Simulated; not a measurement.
# Pr2Cs2Cd2Se6, a composed functional: a self-consistent calculation at fixed positions

Program: an electronic-structure code (development build), plane waves with its own PAW datasets. The cell is a slab in vacuum. It was generated, and needn't be a real material.

## Input

Lengths are in Å, energies in eV and positions fractional. Keys for the starting density, mixing and convergence are left out.

```yaml
crystal:
  lattice:
    - [11.494183, 0.0, 0.0]
    - [-0.055454, 4.380113, 0.0]
    - [0.0, 0.0, 23.27935677]
  atoms:
    - { symbol: Pr, position: [0.009946, 0.193598, 0.45501265] }
    - { symbol: Pr, position: [0.487125, 0.219877, 0.4596468] }
    - { symbol: Cs, position: [0.761013, 0.256496, 0.63486964] }
    - { symbol: Cs, position: [0.222289, 0.718624, 0.62972677] }
    - { symbol: Cd, position: [0.731148, 0.715162, 0.48350113] }
    - { symbol: Cd, position: [0.216183, 0.671031, 0.43036488] }
    - { symbol: Se, position: [0.748662, 0.233858, 0.40875436] }
    - { symbol: Se, position: [0.21655, 0.147716, 0.50046916] }
    - { symbol: Se, position: [0.956122, 0.745147, 0.54441537] }
    - { symbol: Se, position: [0.458267, 0.701041, 0.36513036] }
    - { symbol: Se, position: [0.050588, 0.704748, 0.38154556] }
    - { symbol: Se, position: [0.517531, 0.74766, 0.54317898] }
kpoints:
  mp_grid: { grid: [2, 4, 1], shift: [0.5, 0.5, 0.0] }
magnetization:
  spin_polarized: false
scf:
  occupations: { method: fermi_dirac, width: 0.0116 }
  lower_state_search: standard
hamiltonian:
  pseudopotentials: { kind: paw }
  xc: { exchange: r2scan, correlation: pbesol }
efield:
  axis: 3
  dipole_correction: true
basis:
  ecutwfc: 500
```

## Result

- Free energy: -74779.5305 eV per cell, -6231.6275 eV per atom (its zero depends on the PAW datasets)
- Energy extrapolated to zero smearing: -74779.5203 eV per cell
- Valence electrons: 180
- k-points at the start of the run: 4
- Spin: not polarised

Electrons near each atom are the smooth valence density's integral over a sphere (radii in Å: Pr 1.40, Cs 1.40, Cd 1.40, Se 1.40). The spheres may overlap, only waves up to 11 Å⁻¹ are summed, and the values aren't ionic charges.

| Atom | Electrons |
|---|---|
| Pr 1 | 10.45 |
| Pr 2 | 10.27 |
| Cs 3 | 6.68 |
| Cs 4 | 6.68 |
| Cd 5 | 18.57 |
| Cd 6 | 18.93 |
| Se 7 | 14.92 |
| Se 8 | 15.22 |
| Se 9 | 15.04 |
| Se 10 | 14.85 |
| Se 11 | 15.36 |
| Se 12 | 15.07 |

Long-wave Fourier components of the smooth valence density, as its integral over the cell times exp(-iG·r), in electrons:

| h k l | d, Å | Re | Im |
|---|---|---|---|
| 0 0 1 | 23.279 | -156 | -27.1 |
| 0 0 2 | 11.640 | 98.6 | 43.7 |
| 1 0 0 | 11.493 | 6.18 | -3.93 |
| 1 0 1 | 10.306 | -12.3 | 3.46 |
| 1 0 -1 | 10.306 | -0.04 | 1.36 |
| 1 0 2 | 8.178 | 14.4 | 2.10 |
| 1 0 -2 | 8.178 | -3.40 | 0.08 |
| 0 0 3 | 7.760 | -38.0 | -43.3 |
| 1 0 3 | 6.431 | -10.3 | -9.87 |
| 1 0 -3 | 6.431 | 4.66 | 1.34 |
| 0 0 4 | 5.820 | -0.25 | 27.4 |
| 2 0 0 | 5.747 | -2.77 | -15.3 |
| 2 0 1 | 5.579 | -0.30 | 6.93 |
| 2 0 -1 | 5.579 | 8.18 | 22.0 |

This state isn't known to be the ground state.
